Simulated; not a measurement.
# Bi4Th2, a composed functional: a self-consistent calculation at fixed positions

Program: an electronic-structure code (development build), plane waves with its own PAW datasets. The cell is disordered. It was generated, and needn't be a real material.

## Input

Lengths are in Å, energies in eV and positions fractional. Keys for the starting density, mixing and convergence are left out.

```yaml
crystal:
  lattice:
    - [5.793296, 0.540933, 0.134256]
    - [-0.220813, 6.09017, -0.723259]
    - [-0.975898, 0.138774, 5.986352]
  atoms:
    - { symbol: Bi, position: [0.116786, 0.74072, 0.983178] }
    - { symbol: Bi, position: [0.446117, 0.656335, 0.525715] }
    - { symbol: Bi, position: [0.659527, 0.596828, 0.093138] }
    - { symbol: Bi, position: [0.126828, 0.341687, 0.232734] }
    - { symbol: Th, position: [0.926124, 0.947103, 0.490839] }
    - { symbol: Th, position: [0.512476, 0.094855, 0.9059] }
kpoints:
  mp_grid: { grid: [3, 3, 3], shift: [0.5, 0.0, 0.0] }
magnetization:
  spin_polarized: false
scf:
  occupations: { method: gaussian, width: 0.06 }
  lower_state_search: "off"
hamiltonian:
  pseudopotentials: { kind: paw }
  xc:
    exchange: { pbe: { weight: 1.0, kappa: 0.635, mu: 0.2224 } }
    correlation: lda
basis:
  ecutwfc: 420
```

## Result

- Free energy: -76637.7619 eV per cell, -12772.9603 eV per atom (its zero depends on the PAW datasets)
- Energy extrapolated to zero smearing: -76637.7530 eV per cell
- Valence electrons: 84
- k-points at the start of the run: 14
- Spin: not polarised

Electrons near each atom are the smooth valence density's integral over a sphere (radii in Å: Bi 1.40, Th 1.40). The spheres may overlap, only waves up to 11 Å⁻¹ are summed, and the values aren't ionic charges.

| Atom | Electrons |
|---|---|
| Bi 1 | 12.99 |
| Bi 2 | 12.96 |
| Bi 3 | 13.03 |
| Bi 4 | 12.95 |
| Th 5 | 8.52 |
| Th 6 | 8.51 |

Long-wave Fourier components of the smooth valence density, as the integral over the cell of the density times exp(-iG·r), in electrons:

| h k l | d, Å | Re | Im |
|---|---|---|---|
| 0 1 0 | 6.108 | -9.27 | 17.7 |
| 0 0 1 | 5.991 | 10.4 | -11.7 |
| 1 0 0 | 5.761 | -1.37 | -6.36 |
| 0 1 -1 | 4.463 | 1.63 | -12.0 |
| 1 0 -1 | 4.455 | 4.01 | 9.85 |
| 1 1 0 | 4.283 | 3.78 | -2.18 |
| 0 1 1 | 4.113 | -10.1 | 12.7 |
| 1 -1 0 | 4.105 | 7.85 | 6.59 |
| 1 0 1 | 3.905 | 1.70 | -7.60 |
| 1 1 -1 | 3.771 | -1.57 | -5.06 |
| 1 -1 -1 | 3.449 | -17.3 | -9.94 |
| 1 -1 1 | 3.327 | -1.99 | -28.2 |
| 1 1 1 | 3.254 | -16.2 | 11.7 |
| 0 2 0 | 3.054 | -6.93 | -9.52 |

This state isn't known to be the ground state.
